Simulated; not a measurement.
# Si4Gd4Co2, r2SCAN: a self-consistent calculation at fixed positions

Program: an electronic-structure code (development build), plane waves with its own PAW datasets. The cell is disordered. It was generated, and needn't be a real material.

## Input

Lengths are in Å, energies in eV and positions fractional. Keys for the starting density, mixing and convergence are left out.

```yaml
crystal:
  lattice:
    - [5.611898, -0.408522, -0.436922]
    - [0.701924, 5.509665, -4.329672]
    - [-0.66835, 1.829723, 5.72457]
  atoms:
    - { symbol: Si, position: [0.688512, 0.619276, 0.738734] }
    - { symbol: Si, position: [0.344573, 0.110715, 0.977501] }
    - { symbol: Gd, position: [0.189914, 0.932519, 0.448808] }
    - { symbol: Gd, position: [0.745037, 0.014646, 0.753598] }
    - { symbol: Gd, position: [0.734816, 0.246944, 0.360372] }
    - { symbol: Gd, position: [0.037826, 0.447268, 0.005936] }
    - { symbol: Co, position: [0.706157, 0.804818, 0.161027] }
    - { symbol: Co, position: [0.313292, 0.513555, 0.482506] }
    - { symbol: Si, position: [0.149982, 0.831159, 0.953208] }
    - { symbol: Si, position: [0.898175, 0.635119, 0.456481] }
kpoints:
  mp_grid: { grid: [3, 3, 3], shift: [0.0, 0.0, 0.5] }
magnetization:
  spin_polarized: false
scf:
  occupations: { method: gaussian, width: 0.0646 }
  lower_state_search: standard
hamiltonian:
  pseudopotentials: { kind: paw }
  xc: r2scan
basis:
  ecutwfc: 500
```

## Result

- Free energy: -50170.0036 eV per cell, -5017.0004 eV per atom (its zero depends on the PAW datasets)
- Energy extrapolated to zero smearing: -50169.9896 eV per cell
- Valence electrons: 122
- k-points at the start of the run: 14
- Spin: not polarised

Electrons near each atom are the smooth valence density's integral over a sphere (radii in Å: Si 1.40, Gd 1.40, Co 1.39). The spheres may overlap, only waves up to 11 Å⁻¹ are summed, and the values aren't ionic charges.

| Atom | Electrons |
|---|---|
| Si 1 | 3.61 |
| Si 2 | 3.47 |
| Gd 3 | 15.97 |
| Gd 4 | 16.07 |
| Gd 5 | 15.99 |
| Gd 6 | 15.97 |
| Co 7 | 16.48 |
| Co 8 | 16.48 |
| Si 9 | 3.33 |
| Si 10 | 3.64 |

Long-wave Fourier components of the smooth valence density, as its integral over the cell times exp(-iG·r), in electrons:

| h k l | d, Å | Re | Im |
|---|---|---|---|
| 0 1 0 | 6.579 | 4.45 | 5.78 |
| 0 0 1 | 5.551 | -13.1 | -13.4 |
| 1 0 0 | 5.523 | 9.17 | 12.7 |
| 0 1 -1 | 5.229 | -5.71 | -3.53 |
| 1 0 -1 | 4.339 | 8.68 | 14.9 |
| 1 1 0 | 4.269 | -0.33 | 16.4 |
| 1 1 -1 | 4.218 | -32.6 | -5.80 |
| 1 -1 0 | 4.192 | -9.08 | 21.0 |
| 0 1 1 | 3.663 | 0.90 | 9.67 |
| 1 0 1 | 3.595 | 12.8 | 17.6 |
| 1 -1 1 | 3.481 | -7.55 | 8.08 |
| 0 2 -1 | 3.392 | -22.0 | -17.9 |
| 0 2 0 | 3.289 | 18.7 | 16.3 |
| 1 -1 -1 | 3.224 | 5.99 | 8.40 |

This state isn't known to be the ground state.
